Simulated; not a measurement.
# Ti4Li4S8, a composed functional: a self-consistent calculation at fixed positions

Program: an electronic-structure code (development build), plane waves with its own PAW datasets. The cell is a known structure type with other elements put in, at an estimated volume. It was generated, and needn't be a real material.

## Input

Lengths are in Å, energies in eV and positions fractional. Keys for the starting density, mixing and convergence are left out.

```yaml
crystal:
  lattice:
    - [3.69673298, 5.42801265, 0.0]
    - [-3.1414491, 5.42801265, 0.0]
    - [0.09962141, 0.23092469, 6.13280712]
  atoms:
    - { symbol: Ti, position: [0.506, 0.2282, 0.5138] }
    - { symbol: Ti, position: [0.494, 0.7718, 0.4862] }
    - { symbol: Li, position: [0.03, 0.7181, 0.013] }
    - { symbol: Li, position: [0.97, 0.2819, 0.987] }
    - { symbol: Ti, position: [0.9187, 0.8064, 0.4977] }
    - { symbol: Ti, position: [0.0813, 0.1936, 0.5023] }
    - { symbol: S, position: [0.1033, 0.4336, 0.7569] }
    - { symbol: S, position: [0.8967, 0.5664, 0.2431] }
    - { symbol: S, position: [0.6638, 0.899, 0.7863] }
    - { symbol: S, position: [0.3362, 0.101, 0.2137] }
    - { symbol: S, position: [0.1349, 0.8809, 0.771] }
    - { symbol: S, position: [0.8651, 0.1191, 0.229] }
    - { symbol: S, position: [0.6979, 0.3757, 0.7441] }
    - { symbol: S, position: [0.3021, 0.6243, 0.2559] }
    - { symbol: Li, position: [0.537, 0.1986, 0.009] }
    - { symbol: Li, position: [0.463, 0.8014, 0.991] }
kpoints:
  mp_grid: { grid: [3, 3, 3], shift: [0.0, 0.5, 0.5] }
magnetization:
  spin_polarized: false
scf:
  occupations: { method: fermi_dirac }
  lower_state_search: "off"
hamiltonian:
  pseudopotentials: { kind: paw }
  xc: { exchange: r2scan, correlation: pbe }
basis:
  ecutwfc: 500
```

## Result

- Free energy: -18103.7856 eV per cell, -1131.4866 eV per atom (its zero depends on the PAW datasets)
- Energy extrapolated to zero smearing: -18103.6854 eV per cell
- Valence electrons: 108
- k-points at the start of the run: 14
- Spin: not polarised

Electrons near each atom are the smooth valence density's integral over a sphere (radii in Å: Ti 1.40, Li 1.40, S 1.32). The spheres may overlap, only waves up to 11 Å⁻¹ are summed, and the values aren't ionic charges.

| Atom | Electrons |
|---|---|
| Ti 1 | 10.88 |
| Ti 2 | 10.88 |
| Li 3 | 3.98 |
| Li 4 | 3.98 |
| Ti 5 | 11.25 |
| Ti 6 | 11.25 |
| S 7 | 5.60 |
| S 8 | 5.60 |
| S 9 | 5.68 |
| S 10 | 5.68 |
| S 11 | 5.57 |
| S 12 | 5.57 |
| S 13 | 5.50 |
| S 14 | 5.50 |
| Li 15 | 3.50 |
| Li 16 | 3.50 |

Long-wave Fourier components of the smooth valence density, as its integral over the cell times exp(-iG·r), in electrons:

| h k l | d, Å | Re | Im |
|---|---|---|---|
| 0 0 1 | 6.133 | -27.5 | 0.00 |
| 1 0 0 | 5.915 | 3.50 | 0.00 |
| 0 1 0 | 5.652 | 9.57 | 0.00 |
| 1 1 0 | 5.424 | -5.65 | 0.00 |
| 1 0 1 | 4.329 | -0.99 | 0.00 |
| 1 0 -1 | 4.189 | 5.82 | 0.00 |
| 0 1 1 | 4.172 | -5.24 | 0.00 |
| 1 1 1 | 4.141 | 1.88 | 0.00 |
| 0 1 -1 | 4.140 | -6.91 | 0.00 |
| 1 1 -1 | 3.989 | 3.97 | 0.00 |
| 1 -1 0 | 3.414 | 0.07 | 0.00 |
| 2 1 0 | 3.265 | -7.13 | 0.00 |
| 1 2 0 | 3.131 | -1.50 | 0.00 |
| 0 0 2 | 3.066 | 15.1 | 0.00 |

This state isn't known to be the ground state.
